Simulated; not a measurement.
# Li2Br3Pr, PBE: a self-consistent calculation at fixed positions

Program: an electronic-structure code (development build), plane waves with its own PAW datasets. The cell is a known structure type with other elements put in, then strained and with its atoms displaced. It was generated, and needn't be a real material.

## Input

Lengths are in Å, energies in eV and positions fractional. Keys for the starting density, mixing and convergence are left out.

```yaml
crystal:
  lattice:
    - [-0.006665, 5.603003, -0.00132]
    - [5.988131, -2.808666, -0.020909]
    - [0.015745, 0.001036, -4.426358]
  atoms:
    - { symbol: Li, position: [0.6218, 0.249355, 0.57811] }
    - { symbol: Li, position: [0.307891, 0.688273, 0.427978] }
    - { symbol: Br, position: [0.534554, 0.055596, 0.031917] }
    - { symbol: Br, position: [0.823039, 0.733374, 0.492888] }
    - { symbol: Br, position: [0.139464, 0.304688, 0.530272] }
    - { symbol: Pr, position: [0.962314, 0.968966, 0.001069] }
kpoints:
  mp_grid: { grid: [4, 3, 4], shift: [0.0, 0.5, 0.0] }
magnetization:
  spin_polarized: true
scf:
  occupations: { method: gaussian, width: 0.0143 }
hamiltonian:
  pseudopotentials: { kind: paw }
  xc: pbe
basis:
  ecutwfc: 420
```

## Result

- Free energy: -15699.2002 eV per cell, -2616.5334 eV per atom (its zero depends on the PAW datasets)
- Energy extrapolated to zero smearing: -15699.2000 eV per cell
- Valence electrons: 40
- k-points at the start of the run: 26
- Spin: collinear
- Total spin moment of the cell: about 3.9 μB

Electrons near each atom are the smooth valence density's integral over a sphere (radii in Å: Li 1.40, Br 1.40, Pr 1.40). The spheres may overlap, only waves up to 11 Å⁻¹ are summed, and the values aren't ionic charges. The spin moments are the program's own, from other spheres that don't overlap.

| Atom | Electrons | Spin moment, μB |
|---|---|---|
| Li 1 | 2.68 | 0.02 |
| Li 2 | 2.63 | 0.04 |
| Br 3 | 6.24 | 0.02 |
| Br 4 | 6.31 | 0.01 |
| Br 5 | 6.19 | 0.02 |
| Pr 6 | 10.77 | 2.48 |

Long-wave Fourier components of the smooth valence density, as its integral over the cell times exp(-iG·r), in electrons:

| h k l | d, Å | Re | Im |
|---|---|---|---|
| 0 1 0 | 5.985 | 11.9 | 0.21 |
| 1 -1 0 | 5.079 | 7.94 | 1.37 |
| 1 0 0 | 5.070 | 7.24 | 3.37 |
| 0 0 1 | 4.426 | 0.08 | -0.22 |
| 0 1 1 | 3.571 | 15.0 | -0.62 |
| 0 1 -1 | 3.547 | 10.3 | 0.60 |
| 1 -1 -1 | 3.341 | 0.56 | -2.03 |
| 1 0 1 | 3.340 | 0.68 | 2.88 |
| 1 -1 1 | 3.333 | 1.50 | -0.42 |
| 1 0 -1 | 3.329 | 1.87 | 1.66 |
| 1 -2 0 | 3.254 | 1.18 | -5.08 |
| 1 1 0 | 3.246 | 0.03 | 5.97 |
| 0 2 0 | 2.992 | -0.57 | 0.28 |
| 2 -1 0 | 2.801 | 15.3 | 3.75 |

This state isn't known to be the ground state. An open f shell has many self-consistent states, and a run often ends in a higher one.
